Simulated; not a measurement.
# Sm2O12Mo2Ba4, a composed functional +U: a self-consistent calculation at fixed positions

Program: an electronic-structure code (development build), plane waves with its own PAW datasets. The cell is strained, with displaced atoms. It was generated, and needn't be a real material.

## Input

Lengths are in Å, energies in eV and positions fractional. Keys for the starting density, mixing and convergence are left out.

```yaml
crystal:
  lattice:
    - [-2.968311, 3.146123, 4.379522]
    - [5.694093, 0.020895, -0.185615]
    - [3.0101, 9.313784, -4.26229]
  atoms:
    - { symbol: Sm, position: [0.245145, 0.510418, 0.254518], spin: 5.0 }
    - { symbol: Sm, position: [0.730872, 0.480622, 0.747128], spin: -5.0 }
    - { symbol: O, position: [0.381331, 0.244742, 0.871839] }
    - { symbol: O, position: [0.855593, 0.276764, 0.374077] }
    - { symbol: O, position: [0.150392, 0.751397, 0.621546] }
    - { symbol: O, position: [0.64412, 0.792435, 0.1178] }
    - { symbol: Mo, position: [0.990806, 0.977878, 0.997359], spin: -2.0 }
    - { symbol: Mo, position: [0.501161, 0.995989, 0.49993], spin: 2.0 }
    - { symbol: Ba, position: [0.130474, 0.227851, 0.637062] }
    - { symbol: Ba, position: [0.616258, 0.24613, 0.126099] }
    - { symbol: Ba, position: [0.372953, 0.72679, 0.883089] }
    - { symbol: Ba, position: [0.868445, 0.751009, 0.378247] }
    - { symbol: O, position: [0.091079, 0.198088, 0.122935] }
    - { symbol: O, position: [0.625622, 0.219074, 0.599028] }
    - { symbol: O, position: [0.112781, 0.735926, 0.135935] }
    - { symbol: O, position: [0.609745, 0.741709, 0.613508] }
    - { symbol: O, position: [0.370649, 0.762787, 0.381963] }
    - { symbol: O, position: [0.888478, 0.772995, 0.889853] }
    - { symbol: O, position: [0.383765, 0.262888, 0.387442] }
    - { symbol: O, position: [0.887807, 0.23991, 0.879743] }
kpoints:
  mp_grid: { grid: [4, 4, 2], shift: [0.0, 0.0, 0.5] }
magnetization:
  spin_polarized: true
scf:
  occupations: { method: fermi_dirac }
hamiltonian:
  pseudopotentials: { kind: paw }
  xc: { exchange: slater, correlation: lyp }
  hubbard:
    projectors: all-electron-ortho-atomic
    sites:
      - { species: Mo, l: d, u_eff: 3.96 }
      - { species: Sm, l: f, u_eff: 4.71 }
basis:
  ecutwfc: 420
```

## Result

- Free energy: -54961.0356 eV per cell, -2748.0518 eV per atom (its zero depends on the PAW datasets)
- Energy extrapolated to zero smearing: -54961.0218 eV per cell
- Valence electrons: 172
- k-points at the start of the run: 16
- Spin: collinear
- Total spin moment of the cell: about -0.1 μB

Electrons near each atom are the smooth valence density's integral over a sphere (radii in Å: Sm 1.40, O 0.95, Mo 1.40, Ba 1.40). The spheres may overlap, only waves up to 11 Å⁻¹ are summed, and the values aren't ionic charges. The spin moments are the program's own, from other spheres that don't overlap.

| Atom | Electrons | Spin moment, μB |
|---|---|---|
| Sm 1 | 14.22 | 4.70 |
| Sm 2 | 14.08 | -4.72 |
| O 3 | 5.68 | 0.01 |
| O 4 | 5.66 | 0.02 |
| O 5 | 5.63 | 0.04 |
| O 6 | 5.63 | -0.04 |
| Mo 7 | 13.28 | -0.41 |
| Mo 8 | 13.44 | 0.41 |
| Ba 9 | 7.34 | 0.00 |
| Ba 10 | 7.34 | 0.00 |
| Ba 11 | 7.33 | 0.00 |
| Ba 12 | 7.35 | 0.00 |
| O 13 | 5.61 | 0.01 |
| O 14 | 5.75 | -0.01 |
| O 15 | 5.68 | -0.04 |
| O 16 | 5.68 | 0.04 |
| O 17 | 5.67 | -0.03 |
| O 18 | 5.74 | 0.02 |
| O 19 | 5.63 | 0.00 |
| O 20 | 5.64 | -0.02 |

Long-wave Fourier components of the smooth valence density, as its integral over the cell times exp(-iG·r), in electrons:

| h k l | d, Å | Re | Im |
|---|---|---|---|
| 0 0 1 | 9.957 | -1.24 | -0.82 |
| 1 0 0 | 5.197 | -1.27 | 1.01 |
| 1 0 1 | 5.072 | 4.51 | -0.94 |
| 1 -1 0 | 5.027 | -1.89 | -0.11 |
| 0 0 2 | 4.978 | 1.81 | 0.86 |
| 0 1 1 | 4.894 | 5.34 | 1.49 |
| 1 -1 -1 | 4.871 | 2.50 | -2.74 |
| 0 1 0 | 4.593 | 0.87 | 1.15 |
| 1 0 -1 | 4.250 | 40.9 | 3.74 |
| 0 1 2 | 4.216 | 42.1 | -1.13 |
| 1 -1 1 | 4.183 | 40.8 | 4.13 |
| 1 0 2 | 4.052 | -0.98 | 3.09 |
| 1 -1 -2 | 3.925 | 0.48 | -1.45 |
| 0 1 -1 | 3.695 | -0.32 | 0.78 |

This state isn't known to be the ground state. An open f shell has many self-consistent states, and a run often ends in a higher one.
